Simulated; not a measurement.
# Cu4O8H8, PBE +U: a self-consistent calculation at fixed positions

Program: an electronic-structure code (development build), plane waves with its own PAW datasets. The cell is a known structure type with other elements put in, at an estimated volume. It was generated, and needn't be a real material.

## Input

Lengths are in Å, energies in eV and positions fractional. Keys for the starting density, mixing and convergence are left out.

```yaml
crystal:
  lattice:
    - [4.91023125, 4.35487944, 0.0]
    - [0.0, 4.35487944, 2.98439914]
    - [4.91023125, 0.0, 2.98439914]
  atoms:
    - { symbol: Cu, position: [0.0, 0.0, 0.0], spin: 1.0 }
    - { symbol: Cu, position: [0.5, 0.5, 0.5], spin: 1.0 }
    - { symbol: Cu, position: [0.25, 0.25, 0.25], spin: 1.0 }
    - { symbol: Cu, position: [0.75, 0.75, 0.75], spin: 1.0 }
    - { symbol: O, position: [0.298, 0.945, 0.055] }
    - { symbol: O, position: [0.798, 0.445, 0.555] }
    - { symbol: O, position: [0.202, 0.555, 0.445] }
    - { symbol: O, position: [0.702, 0.055, 0.945] }
    - { symbol: O, position: [0.305, 0.952, 0.548] }
    - { symbol: O, position: [0.805, 0.452, 0.048] }
    - { symbol: O, position: [0.195, 0.548, 0.952] }
    - { symbol: O, position: [0.695, 0.048, 0.452] }
    - { symbol: H, position: [0.2817, 0.7598, 0.2402] }
    - { symbol: H, position: [0.7817, 0.2598, 0.7402] }
    - { symbol: H, position: [0.2183, 0.7402, 0.2598] }
    - { symbol: H, position: [0.7183, 0.2402, 0.7598] }
    - { symbol: H, position: [0.4902, 0.9683, 0.5317] }
    - { symbol: H, position: [0.9902, 0.4683, 0.0317] }
    - { symbol: H, position: [0.0098, 0.5317, 0.9683] }
    - { symbol: H, position: [0.5098, 0.0317, 0.4683] }
kpoints:
  mp_grid: { grid: [4, 4, 4], shift: [0.0, 0.5, 0.5] }
magnetization:
  spin_polarized: true
scf:
  occupations: { method: fermi_dirac, width: 0.0134 }
hamiltonian:
  pseudopotentials: { kind: paw }
  xc: pbe
  hubbard:
    projectors: all-electron-ortho-atomic
    sites: [{ species: Cu, l: d, u_eff: 3.24 }]
basis:
  ecutwfc: 420
```

## Result

- Free energy: -31119.1472 eV per cell, -1555.9574 eV per atom (its zero depends on the PAW datasets)
- Energy extrapolated to zero smearing: -31119.1458 eV per cell
- Valence electrons: 132
- k-points at the start of the run: 15
- Spin: collinear
- Total spin moment of the cell: about 4.0 μB

Electrons near each atom are the smooth valence density's integral over a sphere (radii in Å: Cu 1.40, O 0.95, H 0.66). The spheres may overlap, only waves up to 11 Å⁻¹ are summed, and the values aren't ionic charges. The spin moments are the program's own, from other spheres that don't overlap.

| Atom | Electrons | Spin moment, μB |
|---|---|---|
| Cu 1 | 19.29 | 0.64 |
| Cu 2 | 19.29 | 0.64 |
| Cu 3 | 19.29 | 0.64 |
| Cu 4 | 19.29 | 0.64 |
| O 5 | 5.73 | 0.11 |
| O 6 | 5.73 | 0.11 |
| O 7 | 5.73 | 0.11 |
| O 8 | 5.73 | 0.11 |
| O 9 | 5.73 | 0.11 |
| O 10 | 5.73 | 0.11 |
| O 11 | 5.73 | 0.11 |
| O 12 | 5.73 | 0.11 |
| H 13 | 1.25 | 0.00 |
| H 14 | 1.25 | 0.00 |
| H 15 | 1.25 | 0.00 |
| H 16 | 1.25 | 0.00 |
| H 17 | 1.25 | 0.00 |
| H 18 | 1.25 | 0.00 |
| H 19 | 1.25 | 0.00 |
| H 20 | 1.25 | 0.00 |

Long-wave Fourier components of the smooth valence density, as its integral over the cell times exp(-iG·r), in electrons:

| h k l | d, Å | Re | Im |
|---|---|---|---|
| 0 1 -1 | 3.258 | 54.3 | 0.00 |
| 2 1 1 | 3.258 | 54.3 | 0.00 |
| 1 1 2 | 2.550 | 30.5 | 0.00 |
| 1 -1 0 | 2.550 | 30.5 | 0.00 |
| 1 0 -1 | 2.462 | 57.9 | 0.00 |
| 1 2 1 | 2.462 | 57.9 | 0.00 |
| 2 0 2 | 2.455 | 47.9 | 0.00 |
| 0 0 2 | 2.201 | 21.4 | 0.00 |
| 0 2 0 | 2.201 | 21.4 | 0.00 |
| 2 0 0 | 2.201 | -21.4 | 0.00 |
| 2 2 2 | 2.201 | -21.4 | 0.00 |
| 2 2 0 | 2.177 | 24.7 | 0.00 |
| 1 -1 2 | 2.139 | -25.0 | 0.00 |
| 3 1 2 | 2.139 | 25.0 | 0.00 |

This state isn't known to be the ground state.
